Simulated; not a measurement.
# Cs4Ag4Mn2, r2SCAN: a self-consistent calculation at fixed positions

Program: an electronic-structure code (development build), plane waves with its own PAW datasets. The cell is a known structure type with other elements put in, at an estimated volume. It was generated, and needn't be a real material.

## Input

Lengths are in Å, energies in eV and positions fractional. Keys for the starting density, mixing and convergence are left out.

```yaml
crystal:
  lattice:
    - [0.0, 0.0, 6.77146]
    - [7.553037, 0.0, 0.0]
    - [3.776519, 7.207777, -3.38573]
  atoms:
    - { symbol: Cs, position: [0.14641, 0.18569, 0.29282] }
    - { symbol: Cs, position: [0.85359, 0.81431, 0.70718] }
    - { symbol: Cs, position: [0.35359, 0.47851, 0.70718] }
    - { symbol: Cs, position: [0.64641, 0.52149, 0.29282] }
    - { symbol: Ag, position: [0.89905, 0.28505, 0.7981] }
    - { symbol: Ag, position: [0.10095, 0.71495, 0.2019] }
    - { symbol: Ag, position: [0.60095, 0.08315, 0.2019] }
    - { symbol: Ag, position: [0.39905, 0.91685, 0.7981] }
    - { symbol: Mn, position: [0.25, 0.0, 0.0] }
    - { symbol: Mn, position: [0.75, 0.0, 0.0] }
kpoints:
  mp_grid: { grid: [3, 3, 3], shift: [0.0, 0.0, 0.5] }
magnetization:
  spin_polarized: false
scf:
  occupations: { method: fermi_dirac }
  lower_state_search: "off"
hamiltonian:
  pseudopotentials: { kind: paw }
  xc: r2scan
basis:
  ecutwfc: 500
```

## Result

- Free energy: -60957.5648 eV per cell, -6095.7565 eV per atom (its zero depends on the PAW datasets)
- Energy extrapolated to zero smearing: -60957.2811 eV per cell
- Valence electrons: 142
- k-points at the start of the run: 8
- Spin: not polarised

Electrons near each atom are the smooth valence density's integral over a sphere (radii in Å: Cs 1.40, Ag 1.40, Mn 1.40). The spheres may overlap, only waves up to 11 Å⁻¹ are summed, and the values aren't ionic charges.

| Atom | Electrons |
|---|---|
| Cs 1 | 6.69 |
| Cs 2 | 6.69 |
| Cs 3 | 6.69 |
| Cs 4 | 6.69 |
| Ag 5 | 18.08 |
| Ag 6 | 18.08 |
| Ag 7 | 18.08 |
| Ag 8 | 18.08 |
| Mn 9 | 14.13 |
| Mn 10 | 14.13 |

Long-wave Fourier components of the smooth valence density, as its integral over the cell times exp(-iG·r), in electrons:

| h k l | d, Å | Re | Im |
|---|---|---|---|
| 0 0 1 | 7.208 | 41.5 | 0.00 |
| 0 1 0 | 6.690 | 42.1 | 0.00 |
| 0 1 1 | 6.690 | 42.1 | 0.00 |
| 1 1 -1 | 4.131 | -37.0 | 0.00 |
| 1 -1 0 | 4.131 | -37.0 | 0.00 |
| 1 1 1 | 4.131 | 37.0 | 0.00 |
| 1 -1 -2 | 4.131 | 37.0 | 0.00 |
| 0 1 -1 | 4.054 | 24.7 | 0.00 |
| 0 1 2 | 4.054 | 24.7 | 0.00 |
| 0 2 1 | 3.776 | -24.9 | 0.00 |
| 0 0 2 | 3.604 | -37.9 | 0.00 |
| 2 0 -1 | 3.386 | 47.4 | 0.00 |
| 0 2 0 | 3.345 | 12.8 | 0.00 |
| 0 2 2 | 3.345 | 12.8 | 0.00 |

This state isn't known to be the ground state.
